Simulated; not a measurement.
# Yb2Zn2Sn2, PBE: a self-consistent calculation at fixed positions

Program: an electronic-structure code (development build), plane waves with its own PAW datasets. The cell is strained, with displaced atoms. It was generated, and needn't be a real material.

## Input

Lengths are in Å, energies in eV and positions fractional. Keys for the starting density, mixing and convergence are left out.

```yaml
crystal:
  lattice:
    - [2.359367, 3.964998, 0.024176]
    - [-2.376836, 3.975083, 0.207052]
    - [-0.294081, 0.214679, 7.678559]
  atoms:
    - { symbol: Yb, position: [0.967758, 0.072371, 0.226062] }
    - { symbol: Yb, position: [0.974634, 0.985654, 0.704402] }
    - { symbol: Zn, position: [0.353277, 0.332219, 0.06657] }
    - { symbol: Zn, position: [0.711292, 0.56344, 0.583423] }
    - { symbol: Sn, position: [0.247626, 0.189794, 0.466194] }
    - { symbol: Sn, position: [0.682853, 0.549336, 0.961415] }
kpoints:
  mp_grid: { grid: [5, 5, 3], shift: [0.5, 0.0, 0.0] }
magnetization:
  spin_polarized: false
scf:
  occupations: { method: fermi_dirac }
  lower_state_search: "off"
hamiltonian:
  pseudopotentials: { kind: paw }
  xc: pbe
basis:
  ecutwfc: 420
```

## Result

- Free energy: -46274.5685 eV per cell, -7712.4281 eV per atom (its zero depends on the PAW datasets)
- Energy extrapolated to zero smearing: -46274.5053 eV per cell
- Valence electrons: 100
- k-points at the start of the run: 38
- Spin: not polarised

Electrons near each atom are the smooth valence density's integral over a sphere (radii in Å: Yb 1.40, Zn 1.40, Sn 1.40). The spheres may overlap, only waves up to 11 Å⁻¹ are summed, and the values aren't ionic charges.

| Atom | Electrons |
|---|---|
| Yb 1 | 22.29 |
| Yb 2 | 22.26 |
| Zn 3 | 11.45 |
| Zn 4 | 11.47 |
| Sn 5 | 12.64 |
| Sn 6 | 12.51 |

Long-wave Fourier components of the smooth valence density, as its integral over the cell times exp(-iG·r), in electrons:

| h k l | d, Å | Re | Im |
|---|---|---|---|
| 0 0 1 | 7.652 | -2.51 | 0.77 |
| 0 1 0 | 4.061 | 16.4 | -17.9 |
| 1 0 0 | 4.058 | 25.2 | 7.64 |
| 1 1 0 | 3.965 | 23.1 | -14.7 |
| 0 0 2 | 3.826 | -4.62 | -22.3 |
| 0 1 1 | 3.737 | -29.3 | -4.82 |
| 1 0 -1 | 3.641 | 1.21 | 3.17 |
| 1 1 1 | 3.605 | 5.78 | 10.6 |
| 1 0 1 | 3.532 | -20.0 | 2.60 |
| 0 1 -1 | 3.454 | 5.43 | 3.16 |
| 1 1 -1 | 3.442 | 4.13 | 5.78 |
| 0 1 2 | 2.927 | -40.0 | -7.91 |
| 1 0 -2 | 2.836 | -39.3 | 2.86 |
| 1 1 2 | 2.835 | -31.6 | -20.0 |

This state isn't known to be the ground state.
